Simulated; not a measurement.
# Os2O4, r2SCAN: a self-consistent calculation at fixed positions

Program: an electronic-structure code (development build), plane waves with its own PAW datasets. The cell is a known structure type with other elements put in, at an estimated volume. It was generated, and needn't be a real material.

## Input

Lengths are in Å, energies in eV and positions fractional. Keys for the starting density, mixing and convergence are left out.

```yaml
crystal:
  lattice:
    - [4.6985192, 0.0, 0.0]
    - [0.0, 4.6985192, 0.0]
    - [0.0, 0.0, 3.08857947]
  atoms:
    - { symbol: Os, position: [0.0, 0.0, 0.0], spin: 4.0 }
    - { symbol: Os, position: [0.5, 0.5, 0.5], spin: 4.0 }
    - { symbol: O, position: [0.304, 0.304, 0.0] }
    - { symbol: O, position: [0.696, 0.696, 0.0] }
    - { symbol: O, position: [0.804, 0.196, 0.5] }
    - { symbol: O, position: [0.196, 0.804, 0.5] }
kpoints:
  mp_grid: { grid: [4, 4, 6], shift: [0.5, 0.5, 0.5] }
magnetization:
  spin_polarized: true
scf:
  occupations: { method: fermi_dirac, width: 0.0117 }
hamiltonian:
  pseudopotentials: { kind: paw }
  xc: r2scan
basis:
  ecutwfc: 500
```

## Result

- Free energy: -25065.1027 eV per cell, -4177.5171 eV per atom (its zero depends on the PAW datasets)
- Energy extrapolated to zero smearing: -25065.1020 eV per cell
- Valence electrons: 56
- k-points at the start of the run: 48 (the crystal's symmetry wasn't imposed)
- Spin: collinear
- Total spin moment of the cell: about 0.0 μB

Electrons near each atom are the smooth valence density's integral over a sphere (radii in Å: Os 1.40, O 0.95). The spheres may overlap, only waves up to 11 Å⁻¹ are summed, and the values aren't ionic charges. The spin moments are the program's own, from other spheres that don't overlap.

| Atom | Electrons | Spin moment, μB |
|---|---|---|
| Os 1 | 15.15 | -0.79 |
| Os 2 | 15.15 | 0.79 |
| O 3 | 5.77 | 0.06 |
| O 4 | 5.77 | 0.06 |
| O 5 | 5.77 | -0.06 |
| O 6 | 5.77 | -0.06 |

Long-wave Fourier components of the smooth valence density, as its integral over the cell times exp(-iG·r), in electrons:

| h k l | d, Å | Re | Im |
|---|---|---|---|
| 1 1 0 | 3.322 | 21.6 | 0.00 |
| 1 -1 0 | 3.322 | 21.6 | 0.00 |
| 0 1 1 | 2.581 | 9.89 | 0.00 |
| 0 1 -1 | 2.581 | 9.89 | 0.00 |
| 1 0 1 | 2.581 | 9.89 | 0.00 |
| 1 0 -1 | 2.581 | 9.89 | 0.00 |
| 0 2 0 | 2.349 | 2.15 | 0.00 |
| 2 0 0 | 2.349 | 2.15 | 0.00 |
| 1 1 1 | 2.262 | -12.4 | 0.00 |
| 1 1 -1 | 2.262 | -12.4 | 0.00 |
| 1 -1 1 | 2.262 | 12.4 | 0.00 |
| 1 -1 -1 | 2.262 | 12.4 | 0.00 |
| 1 2 0 | 2.101 | 7.67 | 0.00 |
| 1 -2 0 | 2.101 | -7.67 | 0.00 |

This state isn't known to be the ground state.
